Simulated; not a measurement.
# S4CdBe2, r2SCAN: a self-consistent calculation at fixed positions

Program: an electronic-structure code (development build), plane waves with its own PAW datasets. The cell is a known structure type with other elements put in, at an estimated volume, with no exact symmetry. It was generated, and needn't be a real material.

## Input

Lengths are in Å, energies in eV and positions fractional. Keys for the starting density, mixing and convergence are left out.

```yaml
crystal:
  lattice:
    - [0.05099629, 5.24221329, 0.04625637]
    - [5.46273967, 0.05099629, -0.04742501]
    - [2.80084946, 2.60370678, -4.94371681]
  atoms:
    - { symbol: S, position: [0.348036, 0.37742, 0.732688] }
    - { symbol: S, position: [0.627221, 0.136125, 0.274249] }
    - { symbol: S, position: [0.886846, 0.866998, 0.742932] }
    - { symbol: S, position: [0.068896, 0.62599, 0.285172] }
    - { symbol: Cd, position: [0.479791, 0.488807, 0.016068] }
    - { symbol: Be, position: [0.722506, 0.21111, 0.525045] }
    - { symbol: Be, position: [0.981228, 0.006391, 0.002128] }
kpoints:
  mp_grid: { grid: [4, 4, 4], shift: [0.0, 0.0, 0.5] }
magnetization:
  spin_polarized: false
scf:
  occupations: { method: cold, width: 0.0181 }
  lower_state_search: "off"
hamiltonian:
  pseudopotentials: { kind: paw }
  xc: r2scan
basis:
  ecutwfc: 500
```

## Result

- Free energy: -12080.6081 eV per cell, -1725.8012 eV per atom (its zero depends on the PAW datasets)
- Energy extrapolated to zero smearing: -12080.6080 eV per cell
- Valence electrons: 48
- k-points at the start of the run: 32
- Spin: not polarised

Electrons near each atom are the smooth valence density's integral over a sphere (radii in Å: S 1.32, Cd 1.40, Be 1.31). The spheres may overlap, only waves up to 11 Å⁻¹ are summed, and the values aren't ionic charges.

| Atom | Electrons |
|---|---|
| S 1 | 5.25 |
| S 2 | 5.43 |
| S 3 | 5.31 |
| S 4 | 5.21 |
| Cd 5 | 19.05 |
| Be 6 | 2.02 |
| Be 7 | 1.75 |

Long-wave Fourier components of the smooth valence density, as its integral over the cell times exp(-iG·r), in electrons:

| h k l | d, Å | Re | Im |
|---|---|---|---|
| 0 0 1 | 4.942 | 14.5 | -1.40 |
| 0 1 1 | 4.817 | -15.7 | 1.55 |
| 0 1 0 | 4.745 | -15.7 | -2.27 |
| 1 0 0 | 4.665 | -13.9 | -0.34 |
| 1 0 1 | 4.597 | -13.7 | -1.25 |
| 1 1 1 | 3.818 | 15.2 | -0.13 |
| 1 -1 0 | 3.745 | 15.3 | -0.20 |
| 1 1 0 | 3.022 | 13.1 | 13.3 |
| 1 -1 -1 | 3.022 | 16.1 | -7.84 |
| 1 1 2 | 3.021 | 14.3 | -10.2 |
| 1 -1 1 | 2.950 | 13.5 | 9.36 |
| 0 1 2 | 2.844 | -12.7 | 1.35 |
| 1 0 -1 | 2.812 | -13.2 | -3.15 |
| 0 1 -1 | 2.799 | -11.9 | -1.83 |

This state isn't known to be the ground state.
